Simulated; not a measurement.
# F5KAgRb2, PBE: a self-consistent calculation at fixed positions

Program: an electronic-structure code (development build), plane waves with its own PAW datasets. The cell is a crystal's, with a point defect. It was generated, and needn't be a real material.

## Input

Lengths are in Å, energies in eV and positions fractional. Keys for the starting density, mixing and convergence are left out.

```yaml
crystal:
  lattice:
    - [-0.031057, 4.603086, 4.494153]
    - [4.422061, -0.050754, 4.513851]
    - [4.505168, 4.705891, -0.133862]
  atoms:
    - { symbol: F, position: [0.750294, 0.198717, 0.234621] }
    - { symbol: F, position: [0.270251, 0.716593, 0.257057] }
    - { symbol: F, position: [0.185677, 0.804661, 0.784088] }
    - { symbol: F, position: [0.765531, 0.217173, 0.774191] }
    - { symbol: F, position: [0.767702, 0.751579, 0.218047] }
    - { symbol: K, position: [0.512557, 0.471269, 0.504496] }
    - { symbol: Ag, position: [0.005743, 0.980748, 0.015266] }
    - { symbol: Rb, position: [0.245968, 0.281633, 0.274012] }
    - { symbol: Rb, position: [0.739388, 0.799713, 0.732315] }
kpoints:
  mp_grid: { grid: [4, 4, 4], shift: [0.0, 0.5, 0.5] }
magnetization:
  spin_polarized: true
scf:
  occupations: { method: fermi_dirac }
hamiltonian:
  pseudopotentials: { kind: paw }
  xc: pbe
basis:
  ecutwfc: 420
```

## Result

- Free energy: -19709.1546 eV per cell, -2189.9061 eV per atom (its zero depends on the PAW datasets)
- Energy extrapolated to zero smearing: -19709.1397 eV per cell
- Valence electrons: 81
- k-points at the start of the run: 32
- Spin: collinear
- Total spin moment of the cell: about 0.9 μB

Electrons near each atom are the smooth valence density's integral over a sphere (radii in Å: F 0.96, K 1.40, Ag 1.40, Rb 1.40). The spheres may overlap, only waves up to 11 Å⁻¹ are summed, and the values aren't ionic charges. The spin moments are the program's own, from other spheres that don't overlap.

| Atom | Electrons | Spin moment, μB |
|---|---|---|
| F 1 | 6.71 | 0.08 |
| F 2 | 6.66 | 0.07 |
| F 3 | 6.74 | 0.10 |
| F 4 | 6.66 | 0.09 |
| F 5 | 6.69 | 0.05 |
| K 6 | 7.97 | 0.01 |
| Ag 7 | 18.39 | 0.41 |
| Rb 8 | 7.44 | 0.00 |
| Rb 9 | 7.44 | 0.00 |

Long-wave Fourier components of the smooth valence density, as its integral over the cell times exp(-iG·r), in electrons:

| h k l | d, Å | Re | Im |
|---|---|---|---|
| 0 0 1 | 5.404 | 11.4 | -8.20 |
| 0 1 0 | 5.273 | 14.2 | 7.17 |
| 1 0 0 | 5.249 | 11.9 | 7.24 |
| 1 1 1 | 5.199 | 14.0 | 6.19 |
| 1 0 1 | 4.678 | 16.4 | 2.03 |
| 1 1 0 | 4.568 | 29.2 | 8.90 |
| 0 1 1 | 4.478 | 18.2 | 8.11 |
| 0 1 -1 | 3.323 | 22.0 | 0.07 |
| 1 1 2 | 3.252 | 11.0 | -1.43 |
| 1 0 -1 | 3.238 | 23.3 | -0.08 |
| 1 -1 0 | 3.217 | 12.0 | 0.22 |
| 2 1 1 | 3.216 | 20.9 | 2.84 |
| 1 2 1 | 3.159 | 22.2 | -0.66 |
| 1 0 2 | 2.845 | 10.9 | -6.79 |

This state isn't known to be the ground state.
